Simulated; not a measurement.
# TbIrO6Se2, PBE +U: a self-consistent calculation at fixed positions

Program: an electronic-structure code (development build), plane waves with its own PAW datasets. The cell is a slab in vacuum. It was generated, and needn't be a real material.

## Input

Lengths are in Å, energies in eV and positions fractional. Keys for the starting density, mixing and convergence are left out.

```yaml
crystal:
  lattice:
    - [5.55342, 0.0, 0.0]
    - [-0.084602, -7.755514, 0.0]
    - [0.0, 0.0, 18.438821]
  atoms:
    - { symbol: Tb, position: [0.890868, 0.615794, 0.46129346], spin: 6.0 }
    - { symbol: Ir, position: [0.880694, 0.12008, 0.46129198], spin: 1.0 }
    - { symbol: O, position: [0.884585, 0.349296, 0.46441407] }
    - { symbol: O, position: [0.652974, 0.126742, 0.52940767] }
    - { symbol: O, position: [0.886254, 0.877851, 0.4610128] }
    - { symbol: O, position: [0.626604, 0.624134, 0.53901608] }
    - { symbol: O, position: [0.162752, 0.625714, 0.53568072] }
    - { symbol: O, position: [0.118656, 0.119181, 0.52897964] }
    - { symbol: Se, position: [0.38686, 0.36686, 0.46098392] }
    - { symbol: Se, position: [0.391793, 0.863583, 0.46161634] }
kpoints:
  mp_grid: { grid: [3, 3, 1], shift: [0.5, 0.0, 0.0] }
magnetization:
  spin_polarized: true
scf:
  occupations: { method: cold, width: 0.0739 }
hamiltonian:
  pseudopotentials: { kind: paw }
  xc: pbe
  hubbard: { projectors: atomic, sites: [{ species: Tb, l: f, u_eff: 3.36 }] }
efield:
  axis: 3
  dipole_correction: true
basis:
  ecutwfc: 420
```

## Result

- Free energy: -36205.9136 eV per cell, -3620.5914 eV per atom (its zero depends on the PAW datasets)
- Energy extrapolated to zero smearing: -36205.9121 eV per cell
- Valence electrons: 104
- k-points at the start of the run: 5
- Spin: collinear
- Total spin moment of the cell: about 2.3 μB

Electrons near each atom are the smooth valence density's integral over a sphere (radii in Å: Tb 1.40, Ir 1.40, O 0.95, Se 1.40). The spheres may overlap, only waves up to 11 Å⁻¹ are summed, and the values aren't ionic charges. The spin moments are the program's own, from other spheres that don't overlap.

| Atom | Electrons | Spin moment, μB |
|---|---|---|
| Tb 1 | 17.34 | 5.89 |
| Ir 2 | 17.11 | -0.26 |
| O 3 | 5.78 | 0.01 |
| O 4 | 5.52 | -0.36 |
| O 5 | 5.71 | 0.00 |
| O 6 | 5.37 | -0.77 |
| O 7 | 5.39 | -0.52 |
| O 8 | 5.48 | -0.39 |
| Se 9 | 14.48 | -0.39 |
| Se 10 | 14.45 | -0.28 |

Eigenvalues of the Hubbard occupation matrices (spin up; spin down):

- Tb 1 4f: 1.00 1.00 1.00 1.00 1.00 1.00 1.00; 0.00 0.02 0.03 0.03 0.05 0.06 0.85

Long-wave Fourier components of the smooth valence density, as its integral over the cell times exp(-iG·r), in electrons:

| h k l | d, Å | Re | Im |
|---|---|---|---|
| 0 0 1 | 18.439 | -99.8 | -13.7 |
| 0 0 2 | 9.219 | 88.1 | 25.4 |
| 0 1 0 | 7.755 | -1.07 | 0.63 |
| 0 1 1 | 7.149 | 0.64 | -0.75 |
| 0 1 -1 | 7.149 | 1.29 | -0.30 |
| 0 0 3 | 6.146 | -70.9 | -33.6 |
| 0 1 2 | 5.935 | -0.12 | 0.55 |
| 0 1 -2 | 5.935 | -1.20 | -0.13 |
| 1 0 0 | 5.553 | 9.13 | 8.85 |
| 1 0 1 | 5.317 | -6.86 | -10.7 |
| 1 0 -1 | 5.317 | -10.7 | -6.26 |
| 0 1 3 | 4.817 | -0.41 | -0.03 |
| 0 1 -3 | 4.817 | 0.77 | 0.56 |
| 1 0 2 | 4.757 | 4.21 | 11.6 |

This state isn't known to be the ground state. An open f shell has many self-consistent states, and a run often ends in a higher one.
